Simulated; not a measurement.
# Zr2O4Cu2, PBE +U: a self-consistent calculation at fixed positions

Program: an electronic-structure code (development build), plane waves with its own PAW datasets. The cell is a known structure type with other elements put in, then strained and with its atoms displaced. It was generated, and needn't be a real material.

## Input

Lengths are in Å, energies in eV and positions fractional. Keys for the starting density, mixing and convergence are left out.

```yaml
crystal:
  lattice:
    - [1.740678, 2.754137, -0.007121]
    - [-1.721792, 2.743233, -0.01648]
    - [0.030158, -0.043907, 10.748879]
  atoms:
    - { symbol: Zr, position: [0.999729, 0.00727, 0.005244] }
    - { symbol: Zr, position: [0.014984, 0.975443, 0.498183] }
    - { symbol: O, position: [0.362177, 0.315012, 0.101406] }
    - { symbol: O, position: [0.677905, 0.659252, 0.579776] }
    - { symbol: O, position: [0.331611, 0.333871, 0.418729] }
    - { symbol: O, position: [0.678163, 0.684212, 0.904163] }
    - { symbol: Cu, position: [0.324828, 0.324015, 0.24054] }
    - { symbol: Cu, position: [0.635239, 0.691749, 0.760894] }
kpoints:
  mp_grid: { grid: [6, 6, 2], shift: [0.5, 0.0, 0.0] }
magnetization:
  spin_polarized: true
scf:
  occupations: { method: fermi_dirac, width: 0.0361 }
hamiltonian:
  pseudopotentials: { kind: paw }
  xc: pbe
  hubbard:
    projectors: all-electron-ortho-atomic
    sites: [{ species: Cu, l: d, u_eff: 6.25 }]
basis:
  ecutwfc: 420
```

## Result

- Free energy: -23887.7746 eV per cell, -2985.9718 eV per atom (its zero depends on the PAW datasets)
- Energy extrapolated to zero smearing: -23887.7677 eV per cell
- Valence electrons: 86
- k-points at the start of the run: 36
- Spin: collinear, with every site's spin moment under 0.01 μB

Electrons near each atom are the smooth valence density's integral over a sphere (radii in Å: Zr 1.40, O 0.95, Cu 1.40). The spheres may overlap, only waves up to 11 Å⁻¹ are summed, and the values aren't ionic charges.

| Atom | Electrons |
|---|---|
| Zr 1 | 10.37 |
| Zr 2 | 10.55 |
| O 3 | 6.12 |
| O 4 | 5.83 |
| O 5 | 5.85 |
| O 6 | 6.02 |
| Cu 7 | 20.21 |
| Cu 8 | 19.90 |

Long-wave Fourier components of the smooth valence density, as its integral over the cell times exp(-iG·r), in electrons:

| h k l | d, Å | Re | Im |
|---|---|---|---|
| 0 0 1 | 10.748 | 1.66 | -0.72 |
| 0 0 2 | 5.374 | -6.55 | -0.16 |
| 0 0 3 | 3.583 | -9.25 | -0.72 |
| 1 0 0 | 2.938 | -13.3 | -1.82 |
| 0 1 0 | 2.921 | -8.25 | 1.11 |
| 1 0 1 | 2.835 | -32.4 | -1.49 |
| 1 0 -1 | 2.834 | 29.8 | 3.40 |
| 0 1 -1 | 2.825 | 34.4 | -1.82 |
| 0 1 1 | 2.812 | -33.4 | 0.19 |
| 1 1 0 | 2.749 | -13.1 | -0.43 |
| 0 0 4 | 2.687 | 27.2 | -0.55 |
| 1 1 -1 | 2.668 | -31.5 | -1.41 |
| 1 1 1 | 2.658 | 29.6 | 0.74 |
| 1 0 2 | 2.579 | 18.2 | 1.93 |

This state isn't known to be the ground state.
